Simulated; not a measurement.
# Ba2CuBrO2NiNaH3, PBE: a self-consistent calculation at fixed positions

Program: an electronic-structure code (development build), plane waves with its own PAW datasets. The cell is a stack of two films. It was generated, and needn't be a real material.

## Input

Lengths are in Å, energies in eV and positions fractional. Keys for the starting density, mixing and convergence are left out.

```yaml
crystal:
  lattice:
    - [3.792202, -0.028148, 0.010314]
    - [-1.026303, -3.55069, -0.013423]
    - [0.039585, 0.043787, 14.585186]
  atoms:
    - { symbol: Ba, position: [0.819147, 0.587368, 0.671209], spin: 0.0 }
    - { symbol: Ba, position: [0.139505, 0.246613, 0.276432], spin: 0.0 }
    - { symbol: Cu, position: [0.479487, 0.917387, 0.472303], spin: 1.0 }
    - { symbol: Br, position: [0.817153, 0.58426, 0.09352], spin: 0.0 }
    - { symbol: O, position: [0.48566, 0.920093, 0.613743], spin: 0.0 }
    - { symbol: O, position: [0.484152, 0.935854, 0.335043], spin: 0.0 }
    - { symbol: Ni, position: [0.414104, 0.958678, 0.8454], spin: 2.0 }
    - { symbol: Na, position: [0.913465, 0.460876, 0.942079], spin: 0.0 }
    - { symbol: H, position: [0.428631, 0.479824, 0.843577], spin: 0.0 }
    - { symbol: H, position: [0.928705, 0.966207, 0.84226], spin: 0.0 }
    - { symbol: H, position: [0.416676, 0.969083, 0.943913], spin: 0.0 }
kpoints:
  mp_grid: { grid: [5, 5, 2], shift: [0.5, 0.0, 0.5] }
magnetization:
  spin_polarized: true
scf:
  occupations: { method: cold, width: 0.0272 }
hamiltonian:
  pseudopotentials: { kind: paw }
  xc: pbe
basis:
  ecutwfc: 420
```

## Result

- Free energy: -29819.4689 eV per cell, -2710.8608 eV per atom (its zero depends on the PAW datasets)
- Energy extrapolated to zero smearing: -29819.4691 eV per cell
- Valence electrons: 88
- k-points at the start of the run: 25
- Spin: collinear
- Total spin moment of the cell: about 0.5 μB

Electrons near each atom are the smooth valence density's integral over a sphere (radii in Å: Ba 1.40, Cu 1.40, Br 1.40, O 0.95, Ni 1.38, Na 1.40, H 0.66). The spheres may overlap, only waves up to 11 Å⁻¹ are summed, and the values aren't ionic charges. The spin moments are the program's own, from other spheres that don't overlap.

| Atom | Electrons | Spin moment, μB |
|---|---|---|
| Ba 1 | 7.56 | 0.01 |
| Ba 2 | 7.56 | 0.00 |
| Cu 3 | 18.33 | 0.01 |
| Br 4 | 6.16 | 0.01 |
| O 5 | 5.67 | 0.00 |
| O 6 | 5.68 | 0.00 |
| Ni 7 | 17.75 | 0.17 |
| Na 8 | 8.61 | 0.00 |
| H 9 | 0.63 | -0.01 |
| H 10 | 0.62 | 0.01 |
| H 11 | 0.71 | 0.03 |

Long-wave Fourier components of the smooth valence density, as its integral over the cell times exp(-iG·r), in electrons:

| h k l | d, Å | Re | Im |
|---|---|---|---|
| 0 0 1 | 14.585 | -6.07 | 10.5 |
| 0 0 2 | 7.292 | 5.35 | 19.5 |
| 0 0 3 | 4.862 | -11.1 | 7.58 |
| 1 0 0 | 3.651 | -26.2 | -2.95 |
| 0 0 4 | 3.646 | -7.68 | -0.33 |
| 0 1 0 | 3.558 | 23.3 | 14.1 |
| 1 0 1 | 3.545 | 18.7 | -3.82 |
| 1 0 -1 | 3.539 | 20.0 | 9.59 |
| 0 1 -1 | 3.462 | -11.0 | -12.8 |
| 0 1 1 | 3.452 | -23.8 | -4.13 |
| 1 0 2 | 3.269 | 5.12 | -8.79 |
| 1 0 -2 | 3.260 | -19.2 | 19.6 |
| 0 1 -2 | 3.205 | 1.93 | -11.0 |
| 0 1 2 | 3.190 | 2.28 | 25.2 |

This state isn't known to be the ground state.
